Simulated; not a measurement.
# MnN6C6Na2, r2SCAN: a self-consistent calculation at fixed positions

Program: an electronic-structure code (development build), plane waves with its own PAW datasets. The cell is a crystal's, with a point defect. It was generated, and needn't be a real material.

## Input

Lengths are in Å, energies in eV and positions fractional. Keys for the starting density, mixing and convergence are left out.

```yaml
crystal:
  lattice:
    - [6.745277, -0.001891, 0.012306]
    - [-3.374276, 5.867546, 0.029453]
    - [-3.361245, 1.996368, 6.497276]
  atoms:
    - { symbol: Mn, position: [0.514254, 0.52691, 0.488228] }
    - { symbol: "N", position: [0.452143, 0.302634, 0.300903] }
    - { symbol: "N", position: [0.718495, 0.84131, 0.309273] }
    - { symbol: "N", position: [0.116651, 0.550058, 0.309967] }
    - { symbol: "N", position: [0.53915, 0.695497, 0.707439] }
    - { symbol: "N", position: [0.290303, 0.155305, 0.689475] }
    - { symbol: "N", position: [0.864803, 0.449972, 0.709566] }
    - { symbol: C, position: [0.283087, 0.172043, 0.176321] }
    - { symbol: C, position: [0.848439, 0.952842, 0.170474] }
    - { symbol: C, position: [0.069162, 0.7048, 0.181221] }
    - { symbol: C, position: [0.711178, 0.817271, 0.826005] }
    - { symbol: C, position: [0.154869, 0.045604, 0.819397] }
    - { symbol: C, position: [0.907826, 0.25842, 0.831681] }
    - { symbol: Na, position: [0.206286, 0.806452, 0.579504] }
    - { symbol: Na, position: [0.796661, 0.183146, 0.40696] }
kpoints:
  mp_grid: { grid: [3, 3, 3], shift: [0.5, 0.5, 0.5] }
magnetization:
  spin_polarized: false
scf:
  occupations: { method: fermi_dirac, width: 0.0415 }
  lower_state_search: "off"
hamiltonian:
  pseudopotentials: { kind: paw }
  xc: r2scan
basis:
  ecutwfc: 500
```

## Result

- Free energy: -10683.0333 eV per cell, -712.2022 eV per atom (its zero depends on the PAW datasets)
- Energy extrapolated to zero smearing: -10682.9734 eV per cell
- Valence electrons: 87
- k-points at the start of the run: 14
- Spin: not polarised

Electrons near each atom are the smooth valence density's integral over a sphere (radii in Å: Mn 1.40, N 1.02, C 1.06, Na 1.40). The spheres may overlap, only waves up to 11 Å⁻¹ are summed, and the values aren't ionic charges.

| Atom | Electrons |
|---|---|
| Mn 1 | 13.83 |
| N 2 | 4.97 |
| N 3 | 4.94 |
| N 4 | 5.41 |
| N 5 | 5.08 |
| N 6 | 4.92 |
| N 7 | 5.02 |
| C 8 | 3.82 |
| C 9 | 3.66 |
| C 10 | 4.53 |
| C 11 | 3.98 |
| C 12 | 3.76 |
| C 13 | 3.90 |
| Na 14 | 8.22 |
| Na 15 | 8.22 |

Long-wave Fourier components of the smooth valence density, as its integral over the cell times exp(-iG·r), in electrons:

| h k l | d, Å | Re | Im |
|---|---|---|---|
| 0 0 1 | 6.491 | -26.7 | -1.35 |
| 1 0 0 | 5.614 | -4.70 | 1.58 |
| 1 -1 -1 | 5.606 | -4.13 | -0.17 |
| 0 1 0 | 5.598 | -5.22 | 2.44 |
| 0 1 1 | 5.052 | 9.12 | -1.70 |
| 1 -1 0 | 5.008 | 9.81 | 0.85 |
| 1 0 -1 | 4.992 | 9.82 | 0.34 |
| 1 0 1 | 3.758 | 15.9 | -0.23 |
| 1 -1 -2 | 3.747 | 15.0 | 0.32 |
| 0 1 -1 | 3.724 | 14.8 | -3.19 |
| 1 -2 -1 | 3.384 | 11.0 | 0.43 |
| 1 1 0 | 3.382 | 13.1 | -2.43 |
| 2 -1 -1 | 3.373 | 10.9 | -3.29 |
| 0 1 2 | 3.263 | 3.99 | 0.84 |

This state isn't known to be the ground state.
